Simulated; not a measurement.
# S4NbTl3, BLYP +U with spin-orbit coupling: a self-consistent calculation at fixed positions

Program: an electronic-structure code (development build), plane waves with its own PAW datasets. The cell is a known structure type with other elements put in, then strained and with its atoms displaced. It was generated, and needn't be a real material.

## Input

Lengths are in Å, energies in eV and positions fractional. Keys for the starting density, mixing and convergence are left out.

```yaml
crystal:
  lattice:
    - [-3.744161, 3.686161, 3.705643]
    - [3.722461, -3.84542, 3.843202]
    - [3.799655, 3.900914, -3.864902]
  atoms:
    - { symbol: S, position: [0.33528, 0.327602, 0.340374] }
    - { symbol: S, position: [0.673697, 0.019814, 0.999599] }
    - { symbol: S, position: [0.994929, 0.002279, 0.665495] }
    - { symbol: S, position: [0.001351, 0.669377, 0.980682] }
    - { symbol: Nb, position: [0.000228, 1.1e-05, 0.986069], spin: 1, spin_axis: [0.569, 0.58417, -0.57878] }
    - { symbol: Tl, position: [0.008551, 0.512736, 0.49895] }
    - { symbol: Tl, position: [0.496675, 0.01697, 0.510078] }
    - { symbol: Tl, position: [0.488032, 0.479745, 0.988042] }
kpoints:
  mp_grid: { grid: [4, 4, 4], shift: [0.0, 0.5, 0.0] }
magnetization:
  noncollinear: true
  spin_orbit: true
scf:
  occupations: { method: fermi_dirac, width: 0.0375 }
hamiltonian:
  pseudopotentials: { kind: paw_fr }
  xc: blyp
  hubbard:
    projectors: all-electron-ortho-atomic
    sites: [{ species: Nb, l: d, u: 4.8, j: 0.81 }]
basis:
  ecutwfc: 420
```

## Result

- Free energy: -42717.5888 eV per cell, -5339.6986 eV per atom (its zero depends on the PAW datasets)
- Energy extrapolated to zero smearing: -42717.5888 eV per cell
- Valence electrons: 76
- k-points at the start of the run: 64
- Spin: spinor wavefunctions, with every site's spin moment under 0.01 μB

Electrons near each atom are the smooth valence density's integral over a sphere (radii in Å: S 1.32, Nb 1.40, Tl 1.40). The spheres may overlap, only waves up to 11 Å⁻¹ are summed, and the values aren't ionic charges.

| Atom | Electrons |
|---|---|
| S 1 | 5.46 |
| S 2 | 5.48 |
| S 3 | 5.54 |
| S 4 | 5.49 |
| Nb 5 | 12.11 |
| Tl 6 | 11.19 |
| Tl 7 | 11.19 |
| Tl 8 | 11.18 |

Eigenvalues of the Hubbard occupation matrices (spin and orbital together):

- Nb 5 4d: 0.34 0.34 0.35 0.35 0.42 0.42 0.44 0.44 0.45 0.45

Long-wave Fourier components of the smooth valence density, as the integral over the cell of the density times exp(-iG·r), in electrons:

| h k l | d, Å | Re | Im |
|---|---|---|---|
| 0 1 -1 | 5.463 | 5.11 | -1.76 |
| 0 0 1 | 5.379 | 4.37 | 2.91 |
| 1 0 -1 | 5.340 | 4.84 | 0.20 |
| 0 1 0 | 5.312 | 4.86 | -2.25 |
| 1 -1 0 | 5.301 | 4.37 | -2.34 |
| 1 0 0 | 5.239 | 4.73 | -1.30 |
| 1 -1 1 | 3.791 | 26.2 | 1.44 |
| 1 1 -1 | 3.772 | 27.6 | -0.69 |
| 1 -1 -1 | 3.761 | 25.7 | 0.00 |
| 0 1 -2 | 3.151 | -1.30 | 7.09 |
| 1 1 -2 | 3.138 | -0.52 | 8.19 |
| 1 0 -2 | 3.119 | -1.83 | 4.42 |
| 1 -2 1 | 3.114 | -2.70 | 8.12 |
| 0 2 -1 | 3.111 | -1.84 | -5.03 |

This state isn't known to be the ground state.
